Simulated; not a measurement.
# Pb2W2O8, r2SCAN: a self-consistent calculation at fixed positions

Program: an electronic-structure code (development build), plane waves with its own PAW datasets. The cell is a known structure type with other elements put in, at an estimated volume. It was generated, and needn't be a real material.

## Input

Lengths are in Å, energies in eV and positions fractional. Keys for the starting density, mixing and convergence are left out.

```yaml
crystal:
  lattice:
    - [0.0, 5.465072, 0.0]
    - [5.465072, 0.0, 0.0]
    - [2.732536, 2.732536, -6.091002]
  atoms:
    - { symbol: Pb, position: [0.875, 0.625, 0.75] }
    - { symbol: Pb, position: [0.125, 0.375, 0.25] }
    - { symbol: W, position: [0.375, 0.125, 0.75] }
    - { symbol: W, position: [0.625, 0.875, 0.25] }
    - { symbol: O, position: [0.1573, 0.2791, 0.9122] }
    - { symbol: O, position: [0.7791, 0.9305, 0.4122] }
    - { symbol: O, position: [0.4305, 0.8087, 0.9122] }
    - { symbol: O, position: [0.3087, 0.6573, 0.4122] }
    - { symbol: O, position: [0.8427, 0.7209, 0.0878] }
    - { symbol: O, position: [0.2209, 0.0695, 0.5878] }
    - { symbol: O, position: [0.5695, 0.1913, 0.0878] }
    - { symbol: O, position: [0.6913, 0.3427, 0.5878] }
kpoints:
  mp_grid: { grid: [4, 4, 3], shift: [0.5, 0.5, 0.5] }
magnetization:
  spin_polarized: false
scf:
  occupations: { method: fermi_dirac }
  lower_state_search: "off"
hamiltonian:
  pseudopotentials: { kind: paw }
  xc: r2scan
basis:
  ecutwfc: 500
```

## Result

- Free energy: -49189.1843 eV per cell, -4099.0987 eV per atom (its zero depends on the PAW datasets)
- Energy extrapolated to zero smearing: -49189.1843 eV per cell
- Valence electrons: 104
- k-points at the start of the run: 24
- Spin: not polarised

Electrons near each atom are the smooth valence density's integral over a sphere (radii in Å: Pb 1.40, W 1.40, O 0.95). The spheres may overlap, only waves up to 11 Å⁻¹ are summed, and the values aren't ionic charges.

| Atom | Electrons |
|---|---|
| Pb 1 | 11.72 |
| Pb 2 | 11.72 |
| W 3 | 13.99 |
| W 4 | 13.99 |
| O 5 | 5.78 |
| O 6 | 5.78 |
| O 7 | 5.78 |
| O 8 | 5.78 |
| O 9 | 5.78 |
| O 10 | 5.78 |
| O 11 | 5.78 |
| O 12 | 5.78 |

Long-wave Fourier components of the smooth valence density, as its integral over the cell times exp(-iG·r), in electrons:

| h k l | d, Å | Re | Im |
|---|---|---|---|
| 0 1 0 | 4.986 | 5.64 | 0.00 |
| 0 1 1 | 4.986 | 5.64 | 0.00 |
| 1 0 0 | 4.986 | -5.64 | 0.00 |
| 1 0 1 | 4.986 | 5.64 | 0.00 |
| 1 1 0 | 3.263 | -32.8 | 0.00 |
| 1 1 2 | 3.263 | 32.8 | 0.00 |
| 1 -1 1 | 3.263 | 32.8 | 0.00 |
| 1 -1 -1 | 3.263 | -32.8 | 0.00 |
| 0 1 2 | 3.259 | -7.52 | 0.00 |
| 0 1 -1 | 3.259 | -7.52 | 0.00 |
| 1 0 2 | 3.259 | 7.52 | 0.00 |
| 1 0 -1 | 3.259 | -7.52 | 0.00 |
| 0 0 2 | 3.046 | -13.3 | 0.00 |
| 0 2 1 | 2.732 | 7.40 | 0.00 |

This state isn't known to be the ground state.
